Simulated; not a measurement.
# S2Te4Se4, PBE: a self-consistent calculation at fixed positions

Program: an electronic-structure code (development build), plane waves with its own PAW datasets. The cell is a known structure type with other elements put in, at an estimated volume. It was generated, and needn't be a real material.

## Input

Lengths are in Å, energies in eV and positions fractional. Keys for the starting density, mixing and convergence are left out.

```yaml
crystal:
  lattice:
    - [7.524473, 0.0, 0.0]
    - [0.0, 9.496672, 0.0]
    - [0.0, 0.0, 4.33106]
  atoms:
    - { symbol: S, position: [0.5, 0.5, 0.0] }
    - { symbol: S, position: [0.0, 0.0, 0.0] }
    - { symbol: Te, position: [0.39222, 0.83311, 0.5] }
    - { symbol: Te, position: [0.60778, 0.16689, 0.5] }
    - { symbol: Te, position: [0.89222, 0.66689, 0.5] }
    - { symbol: Te, position: [0.10778, 0.33311, 0.5] }
    - { symbol: Se, position: [0.23025, 0.59445, 0.0] }
    - { symbol: Se, position: [0.76975, 0.40555, 0.0] }
    - { symbol: Se, position: [0.73025, 0.90555, 0.0] }
    - { symbol: Se, position: [0.26975, 0.09445, 0.0] }
kpoints:
  mp_grid: { grid: [3, 2, 4], shift: [0.0, 0.5, 0.0] }
magnetization:
  spin_polarized: false
scf:
  occupations: { method: fermi_dirac, width: 0.0239 }
  lower_state_search: "off"
hamiltonian:
  pseudopotentials: { kind: paw }
  xc: pbe
basis:
  ecutwfc: 420
```

## Result

- Free energy: -51593.8000 eV per cell, -5159.3800 eV per atom (its zero depends on the PAW datasets)
- Energy extrapolated to zero smearing: -51593.7924 eV per cell
- Valence electrons: 140
- k-points at the start of the run: 6
- Spin: not polarised

Electrons near each atom are the smooth valence density's integral over a sphere (radii in Å: S 1.32, Te 1.40, Se 1.40). The spheres may overlap, only waves up to 11 Å⁻¹ are summed, and the values aren't ionic charges.

| Atom | Electrons |
|---|---|
| S 1 | 5.36 |
| S 2 | 5.36 |
| Te 3 | 13.77 |
| Te 4 | 13.77 |
| Te 5 | 13.77 |
| Te 6 | 13.77 |
| Se 7 | 14.76 |
| Se 8 | 14.76 |
| Se 9 | 14.76 |
| Se 10 | 14.76 |

Long-wave Fourier components of the smooth valence density, as its integral over the cell times exp(-iG·r), in electrons:

| h k l | d, Å | Re | Im |
|---|---|---|---|
| 1 1 0 | 5.898 | -17.2 | 0.00 |
| 1 -1 0 | 5.898 | -17.2 | 0.00 |
| 0 2 0 | 4.748 | 3.48 | 0.00 |
| 0 0 1 | 4.331 | 12.0 | 0.00 |
| 1 2 0 | 4.016 | -21.2 | 0.00 |
| 1 -2 0 | 4.016 | 21.2 | 0.00 |
| 2 0 0 | 3.762 | -30.7 | 0.00 |
| 2 1 0 | 3.498 | -28.9 | 0.00 |
| 2 -1 0 | 3.498 | 28.9 | 0.00 |
| 1 1 1 | 3.491 | 17.9 | 0.00 |
| 1 1 -1 | 3.491 | 17.9 | 0.00 |
| 1 -1 1 | 3.491 | 17.9 | 0.00 |
| 1 -1 -1 | 3.491 | 17.9 | 0.00 |
| 0 2 1 | 3.200 | 42.0 | 0.00 |

This state isn't known to be the ground state.
